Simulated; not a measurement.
# Tb3Ge, a composed functional: a self-consistent calculation at fixed positions

Program: an electronic-structure code (development build), plane waves with its own PAW datasets. The cell is a known structure type with other elements put in, then strained and with its atoms displaced. It was generated, and needn't be a real material.

## Input

Lengths are in Å, energies in eV and positions fractional. Keys for the starting density, mixing and convergence are left out.

```yaml
crystal:
  lattice:
    - [4.879554, 0.001689, 0.000983]
    - [0.001689, 4.876345, 0.00141]
    - [0.000983, 0.00141, 4.878971]
  atoms:
    - { symbol: Tb, position: [0.999134, 0.479859, 0.520173], spin: 6.0 }
    - { symbol: Tb, position: [0.484122, 0.008026, 0.464587], spin: 6.0 }
    - { symbol: Tb, position: [0.538, 0.485177, 0.963201], spin: 6.0 }
    - { symbol: Ge, position: [0.00782, 0.989598, 0.008534] }
kpoints:
  mp_grid: { grid: [2, 2, 2], shift: [0, 0, 0] }
magnetization:
  spin_polarized: true
scf:
  occupations: { method: fermi_dirac }
hamiltonian:
  pseudopotentials: { kind: paw }
  xc: { preset: r2scan0, exx: 0.38 }
basis:
  ecutwfc: 500
```

## Result

- Free energy: -34161.5646 eV per cell, -8540.3911 eV per atom (its zero depends on the PAW datasets)
- Energy extrapolated to zero smearing: -34161.5644 eV per cell
- Valence electrons: 71
- k-points at the start of the run: 8
- Spin: collinear
- Total spin moment of the cell: about 20.0 μB

Electrons near each atom are the smooth valence density's integral over a sphere (radii in Å: Tb 1.40, Ge 1.40). The spheres may overlap, only waves up to 11 Å⁻¹ are summed, and the values aren't ionic charges. The spin moments are the program's own, from other spheres that don't overlap.

| Atom | Electrons | Spin moment, μB |
|---|---|---|
| Tb 1 | 16.65 | 6.40 |
| Tb 2 | 16.64 | 6.43 |
| Tb 3 | 16.65 | 6.42 |
| Ge 4 | 12.73 | -0.20 |

Long-wave Fourier components of the smooth valence density, as its integral over the cell times exp(-iG·r), in electrons:

| h k l | d, Å | Re | Im |
|---|---|---|---|
| 1 0 0 | 4.880 | -2.68 | 1.58 |
| 0 0 1 | 4.879 | -3.08 | 1.41 |
| 0 1 0 | 4.876 | -2.99 | -3.33 |
| 1 0 1 | 3.451 | -2.65 | 4.55 |
| 1 1 0 | 3.450 | -2.01 | -3.94 |
| 0 1 1 | 3.450 | -1.17 | -6.04 |
| 1 0 -1 | 3.450 | -0.64 | 2.53 |
| 1 -1 0 | 3.448 | -2.51 | -5.69 |
| 0 1 -1 | 3.448 | -1.89 | 9.54 |
| 1 1 1 | 2.818 | 41.4 | 3.56 |
| 1 1 -1 | 2.816 | 40.5 | -2.43 |
| 1 -1 -1 | 2.816 | 40.1 | -7.07 |
| 1 -1 1 | 2.816 | 40.5 | -1.34 |
| 2 0 0 | 2.440 | 35.7 | -3.26 |

This state isn't known to be the ground state. A hybrid can settle in a wrong state on a partly filled d or f shell, so these values are doubtful.
